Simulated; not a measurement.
# ZrS2Co, PBE0: a self-consistent calculation at fixed positions

Program: an electronic-structure code (development build), plane waves with its own PAW datasets. The cell is a known structure type with other elements put in, at an estimated volume. It was generated, and needn't be a real material.

## Input

Lengths are in Å, energies in eV and positions fractional. Keys for the starting density, mixing and convergence are left out.

```yaml
crystal:
  lattice:
    - [1.801809, 3.120824, 0.0]
    - [-1.801809, 3.120824, 0.0]
    - [0.0, -2.080546, 6.025808]
  atoms:
    - { symbol: Zr, position: [0.0, 0.0, 0.0] }
    - { symbol: S, position: [0.25749, 0.25749, 0.77247] }
    - { symbol: S, position: [0.74251, 0.74251, 0.22753] }
    - { symbol: Co, position: [0.5, 0.5, 0.5], spin: 3.0 }
kpoints:
  mp_grid: { grid: [4, 4, 2], shift: [0, 0, 0] }
magnetization:
  spin_polarized: true
scf:
  occupations: { method: fermi_dirac }
hamiltonian:
  pseudopotentials: { kind: paw }
  xc: pbe0
basis:
  ecutwfc: 420
```

## Result

The hybrid ran on the mesh above. Its free energy and density were then corrected to a 6×6×3 mesh, by adding the change that a PBE run showed between the two meshes.

- Free energy: -11119.5491 eV per cell, -2779.8873 eV per atom (its zero depends on the PAW datasets)
- Valence electrons: 41
- k-points at the start of the run: 14
- Spin: collinear
- Total spin moment of the cell: about 2.4 μB

Electrons near each atom are the smooth valence density's integral over a sphere (radii in Å: Zr 1.40, S 1.32, Co 1.39). The spheres may overlap, only waves up to 11 Å⁻¹ are summed, and the values aren't ionic charges. The spin moments are the program's own, from other spheres that don't overlap.

| Atom | Electrons | Spin moment, μB |
|---|---|---|
| Zr 1 | 10.24 | 0.18 |
| S 2 | 5.63 | 0.03 |
| S 3 | 5.63 | 0.03 |
| Co 4 | 16.09 | 1.96 |

Long-wave Fourier components of the smooth valence density, as its integral over the cell times exp(-iG·r), in electrons:

| h k l | d, Å | Re | Im |
|---|---|---|---|
| 0 0 1 | 6.026 | -4.47 | 0.00 |
| 0 1 0 | 3.075 | -6.98 | 0.00 |
| 1 0 0 | 3.075 | -6.98 | 0.00 |
| 1 1 -1 | 3.075 | -6.98 | 0.00 |
| 0 0 2 | 3.013 | 13.4 | 0.00 |
| 0 1 -1 | 2.950 | 13.1 | 0.00 |
| 1 0 -1 | 2.950 | 13.1 | 0.00 |
| 1 1 0 | 2.950 | 13.1 | 0.00 |
| 1 1 -2 | 2.568 | 20.2 | 0.00 |
| 0 1 1 | 2.568 | 20.1 | 0.00 |
| 1 0 1 | 2.568 | 20.1 | 0.00 |
| 0 1 -2 | 2.362 | -7.56 | 0.00 |
| 1 0 -2 | 2.362 | -7.56 | 0.00 |
| 1 1 1 | 2.362 | -7.57 | 0.00 |

This state isn't known to be the ground state. A hybrid can settle in a wrong state on a partly filled d or f shell, so these values are doubtful.
